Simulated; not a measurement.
# Se2CrCu, a composed functional: a self-consistent calculation at fixed positions

Program: an electronic-structure code (development build), plane waves with its own PAW datasets. The cell is strained, with displaced atoms. It was generated, and needn't be a real material.

## Input

Lengths are in Å, energies in eV and positions fractional. Keys for the starting density, mixing and convergence are left out.

```yaml
crystal:
  lattice:
    - [3.667637, -0.040833, 0.018811]
    - [-1.869181, 3.218793, -0.009021]
    - [-1.812565, 1.087322, 6.474672]
  atoms:
    - { symbol: Se, position: [0.288764, 0.786398, 0.776949], spin: 0.0 }
    - { symbol: Cr, position: [0.003808, 0.002194, 0.991091], spin: 3.0 }
    - { symbol: Cu, position: [0.13204, 0.846599, 0.437896], spin: 1.0 }
    - { symbol: Se, position: [0.743162, 0.252731, 0.215189], spin: 0.0 }
kpoints:
  mp_grid: { grid: [6, 6, 3], shift: [0, 0, 0] }
magnetization:
  spin_polarized: true
scf:
  occupations: { method: fermi_dirac }
hamiltonian:
  pseudopotentials: { kind: paw }
  xc:
    exchange: pbe
    correlation: pbe
    exx: { coeff: 0.272, omega: 0.115 }
basis:
  ecutwfc: 420
```

## Result

- Free energy: -20944.5462 eV per cell, -5236.1365 eV per atom (its zero depends on the PAW datasets)
- Energy extrapolated to zero smearing: -20944.5460 eV per cell
- Valence electrons: 65
- k-points at the start of the run: 56
- Spin: collinear
- Total spin moment of the cell: about 3.0 μB

Electrons near each atom are the smooth valence density's integral over a sphere (radii in Å: Se 1.40, Cr 1.40, Cu 1.40). The spheres may overlap, only waves up to 11 Å⁻¹ are summed, and the values aren't ionic charges. The spin moments are the program's own, from other spheres that don't overlap.

| Atom | Electrons | Spin moment, μB |
|---|---|---|
| Se 1 | 15.28 | -0.12 |
| Cr 2 | 13.19 | 3.00 |
| Cu 3 | 18.61 | -0.02 |
| Se 4 | 15.23 | -0.08 |

Long-wave Fourier components of the smooth valence density, as its integral over the cell times exp(-iG·r), in electrons:

| h k l | d, Å | Re | Im |
|---|---|---|---|
| 0 0 1 | 6.484 | 1.71 | -5.88 |
| 0 0 2 | 3.242 | -0.69 | 10.7 |
| 1 -1 -1 | 3.165 | 14.7 | 11.6 |
| 0 1 0 | 3.155 | 20.5 | 11.8 |
| 1 0 0 | 3.115 | 16.4 | -10.9 |
| 1 -1 0 | 3.058 | -15.9 | -15.0 |
| 0 1 1 | 3.038 | -14.7 | -11.9 |
| 1 0 -1 | 2.990 | -17.3 | 15.7 |
| 0 1 -1 | 2.671 | 16.7 | -11.0 |
| 1 -1 -2 | 2.669 | 15.7 | -9.00 |
| 1 0 1 | 2.655 | 14.8 | 4.74 |
| 1 -1 1 | 2.487 | 1.52 | 13.3 |
| 0 1 2 | 2.471 | -3.20 | 14.5 |
| 1 0 -2 | 2.438 | 2.91 | -13.5 |

This state isn't known to be the ground state.
